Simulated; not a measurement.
# Hf2Os2, PBE: a self-consistent calculation at fixed positions

Program: an electronic-structure code (development build), plane waves with its own PAW datasets. The cell is a crystal's, with a point defect. It was generated, and needn't be a real material.

## Input

Lengths are in Å, energies in eV and positions fractional. Keys for the starting density, mixing and convergence are left out.

```yaml
crystal:
  lattice:
    - [6.64899, -0.040198, 0.023236]
    - [-0.020099, 3.210566, -0.001944]
    - [0.011618, -0.001944, 3.094345]
  atoms:
    - { symbol: Hf, position: [0.246064, 0.517587, 0.495776] }
    - { symbol: Os, position: [0.751836, 0.503482, 0.512785] }
    - { symbol: Hf, position: [0.005379, 0.018805, 0.023967] }
    - { symbol: Os, position: [0.501009, 0.999944, 0.995185] }
kpoints:
  mp_grid: { grid: [3, 6, 6], shift: [0.0, 0.0, 0.0] }
magnetization:
  spin_polarized: false
scf:
  occupations: { method: fermi_dirac }
  lower_state_search: "off"
hamiltonian:
  pseudopotentials: { kind: paw }
  xc: pbe
basis:
  ecutwfc: 420
```

## Result

- Free energy: -54210.9085 eV per cell, -13552.7271 eV per atom (its zero depends on the PAW datasets)
- Energy extrapolated to zero smearing: -54210.8347 eV per cell
- Valence electrons: 84
- k-points at the start of the run: 56
- Spin: not polarised

Electrons near each atom are the smooth valence density's integral over a sphere (radii in Å: Hf 1.40, Os 1.40). The spheres may overlap, only waves up to 11 Å⁻¹ are summed, and the values aren't ionic charges.

| Atom | Electrons |
|---|---|
| Hf 1 | 24.54 |
| Os 2 | 14.83 |
| Hf 3 | 24.55 |
| Os 4 | 14.83 |

Long-wave Fourier components of the smooth valence density, as its integral over the cell times exp(-iG·r), in electrons:

| h k l | d, Å | Re | Im |
|---|---|---|---|
| 1 0 0 | 6.649 | 10.3 | -10.3 |
| 2 0 0 | 3.324 | -0.01 | -1.95 |
| 0 1 0 | 3.210 | -0.01 | 0.08 |
| 0 0 1 | 3.094 | -0.17 | -2.10 |
| 1 -1 0 | 2.905 | 6.00 | 9.63 |
| 1 1 0 | 2.877 | 9.23 | 5.68 |
| 1 0 1 | 2.813 | 6.31 | 4.96 |
| 1 0 -1 | 2.798 | 8.69 | 10.5 |
| 2 -1 0 | 2.324 | 41.3 | 2.89 |
| 2 1 0 | 2.295 | 40.6 | -3.82 |
| 2 0 1 | 2.273 | 40.0 | -2.49 |
| 2 0 -1 | 2.257 | 40.0 | 1.55 |
| 0 1 -1 | 2.229 | 39.3 | -1.24 |
| 0 1 1 | 2.227 | 38.8 | -5.19 |

This state isn't known to be the ground state.
